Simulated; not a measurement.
# S6P2Mo2, PBE: a self-consistent calculation at fixed positions

Program: an electronic-structure code (development build), plane waves with its own PAW datasets. The cell is a slab in vacuum. It was generated, and needn't be a real material.

## Input

Lengths are in Å, energies in eV and positions fractional. Keys for the starting density, mixing and convergence are left out.

```yaml
crystal:
  lattice:
    - [6.13413, 0.0, 0.0]
    - [-0.75841, 6.943286, 0.0]
    - [0.0, 0.0, 21.15368099]
  atoms:
    - { symbol: S, position: [0.405762, 0.111041, 0.45765145] }
    - { symbol: S, position: [0.807134, 0.774557, 0.41950331] }
    - { symbol: S, position: [0.201495, 0.608375, 0.50157083] }
    - { symbol: S, position: [0.459603, 0.006568, 0.59817868] }
    - { symbol: S, position: [0.965102, 0.073668, 0.55238237] }
    - { symbol: S, position: [0.70201, 0.510201, 0.55216061] }
    - { symbol: P, position: [0.29375, 0.138073, 0.54007984] }
    - { symbol: P, position: [0.375704, 0.450738, 0.56128519] }
    - { symbol: Mo, position: [0.386337, 0.641651, 0.40182132] }
    - { symbol: Mo, position: [0.774952, 0.241751, 0.46846951] }
kpoints:
  mp_grid: { grid: [3, 3, 1], shift: [0.0, 0.5, 0.0] }
magnetization:
  spin_polarized: false
scf:
  occupations: { method: gaussian, width: 0.0858 }
  lower_state_search: "off"
hamiltonian:
  pseudopotentials: { kind: paw }
  xc: pbe
efield:
  axis: 3
  dipole_correction: true
  amplitude: -0.244
basis:
  ecutwfc: 420
```

## Result

- Free energy: -16827.1591 eV per cell, -1682.7159 eV per atom (its zero depends on the PAW datasets)
- Energy extrapolated to zero smearing: -16827.1162 eV per cell
- Valence electrons: 74
- k-points at the start of the run: 5
- Spin: not polarised

Electrons near each atom are the smooth valence density's integral over a sphere (radii in Å: S 1.32, P 1.39, Mo 1.40). The spheres may overlap, only waves up to 11 Å⁻¹ are summed, and the values aren't ionic charges.

| Atom | Electrons |
|---|---|
| S 1 | 5.66 |
| S 2 | 4.98 |
| S 3 | 5.42 |
| S 4 | 5.51 |
| S 5 | 5.40 |
| S 6 | 5.36 |
| P 7 | 6.01 |
| P 8 | 5.10 |
| Mo 9 | 12.17 |
| Mo 10 | 12.29 |

Long-wave Fourier components of the smooth valence density, as its integral over the cell times exp(-iG·r), in electrons:

| h k l | d, Å | Re | Im |
|---|---|---|---|
| 0 0 1 | 21.154 | -66.8 | -4.58 |
| 0 0 2 | 10.577 | 48.0 | 7.32 |
| 0 0 3 | 7.051 | -24.8 | -7.29 |
| 0 1 0 | 6.943 | -2.80 | -4.09 |
| 0 1 1 | 6.597 | 9.01 | 10.4 |
| 0 1 -1 | 6.597 | -4.21 | 0.96 |
| 1 0 0 | 6.098 | -13.1 | -0.56 |
| 1 0 1 | 5.859 | 10.9 | 1.58 |
| 1 0 -1 | 5.859 | 10.3 | -2.34 |
| 0 1 2 | 5.804 | -11.4 | -16.4 |
| 0 1 -2 | 5.804 | 8.70 | -2.56 |
| 0 0 4 | 5.288 | 4.67 | 4.91 |
| 1 0 2 | 5.283 | -5.15 | -0.66 |
| 1 0 -2 | 5.283 | -2.97 | 5.99 |

This state isn't known to be the ground state.
